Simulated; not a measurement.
# Y3Ag3Ge3, PBEsol: a self-consistent calculation at fixed positions

Program: an electronic-structure code (development build), plane waves with its own PAW datasets. The cell is a known structure type with other elements put in, at an estimated volume. It was generated, and needn't be a real material.

## Input

Lengths are in Å, energies in eV and positions fractional. Keys for the starting density, mixing and convergence are left out.

```yaml
crystal:
  lattice:
    - [7.210755, 0.0, 0.0]
    - [-3.605378, 6.244698, 0.0]
    - [0.0, 0.0, 4.259985]
  atoms:
    - { symbol: "Y", position: [0.5828, 0.0, 0.0] }
    - { symbol: "Y", position: [0.4172, 0.4172, 0.0] }
    - { symbol: "Y", position: [0.0, 0.5828, 0.0] }
    - { symbol: Ag, position: [0.3333, 0.6667, 0.5] }
    - { symbol: Ag, position: [0.6667, 0.3333, 0.5] }
    - { symbol: Ag, position: [0.0, 0.0, 0.0] }
    - { symbol: Ge, position: [0.2459, 0.0, 0.5] }
    - { symbol: Ge, position: [0.7541, 0.7541, 0.5] }
    - { symbol: Ge, position: [0.0, 0.2459, 0.5] }
kpoints:
  mp_grid: { grid: [3, 3, 4], shift: [0.0, 0.0, 0.0] }
magnetization:
  spin_polarized: false
scf:
  occupations: { method: fermi_dirac, width: 0.032 }
  lower_state_search: "off"
hamiltonian:
  pseudopotentials: { kind: paw }
  xc: pbesol
basis:
  ecutwfc: 420
```

## Result

- Free energy: -46716.5768 eV per cell, -5190.7308 eV per atom (its zero depends on the PAW datasets)
- Energy extrapolated to zero smearing: -46716.5713 eV per cell
- Valence electrons: 132
- k-points at the start of the run: 12
- Spin: not polarised

Electrons near each atom are the smooth valence density's integral over a sphere (radii in Å: Y 1.40, Ag 1.40, Ge 1.40). The spheres may overlap, only waves up to 11 Å⁻¹ are summed, and the values aren't ionic charges.

| Atom | Electrons |
|---|---|
| Y 1 | 8.82 |
| Y 2 | 8.82 |
| Y 3 | 8.82 |
| Ag 4 | 18.21 |
| Ag 5 | 18.21 |
| Ag 6 | 18.17 |
| Ge 7 | 12.85 |
| Ge 8 | 12.85 |
| Ge 9 | 12.85 |

Long-wave Fourier components of the smooth valence density, as its integral over the cell times exp(-iG·r), in electrons:

| h k l | d, Å | Re | Im |
|---|---|---|---|
| 0 1 0 | 6.245 | 6.68 | 0.00 |
| 1 0 0 | 6.245 | 6.68 | 0.00 |
| 1 -1 0 | 6.245 | 6.67 | 0.00 |
| 0 0 1 | 4.260 | -27.8 | 0.00 |
| 1 1 0 | 3.605 | 24.8 | -9.05 |
| 1 -2 0 | 3.605 | 24.8 | -9.05 |
| 2 -1 0 | 3.605 | 24.8 | 9.05 |
| 0 1 1 | 3.519 | 12.3 | 0.00 |
| 0 1 -1 | 3.519 | 12.3 | 0.00 |
| 1 0 1 | 3.519 | 12.3 | 0.00 |
| 1 0 -1 | 3.519 | 12.3 | 0.00 |
| 1 -1 1 | 3.519 | 12.3 | 0.00 |
| 1 -1 -1 | 3.519 | 12.3 | 0.00 |
| 0 2 0 | 3.122 | 0.94 | 0.00 |

This state isn't known to be the ground state.
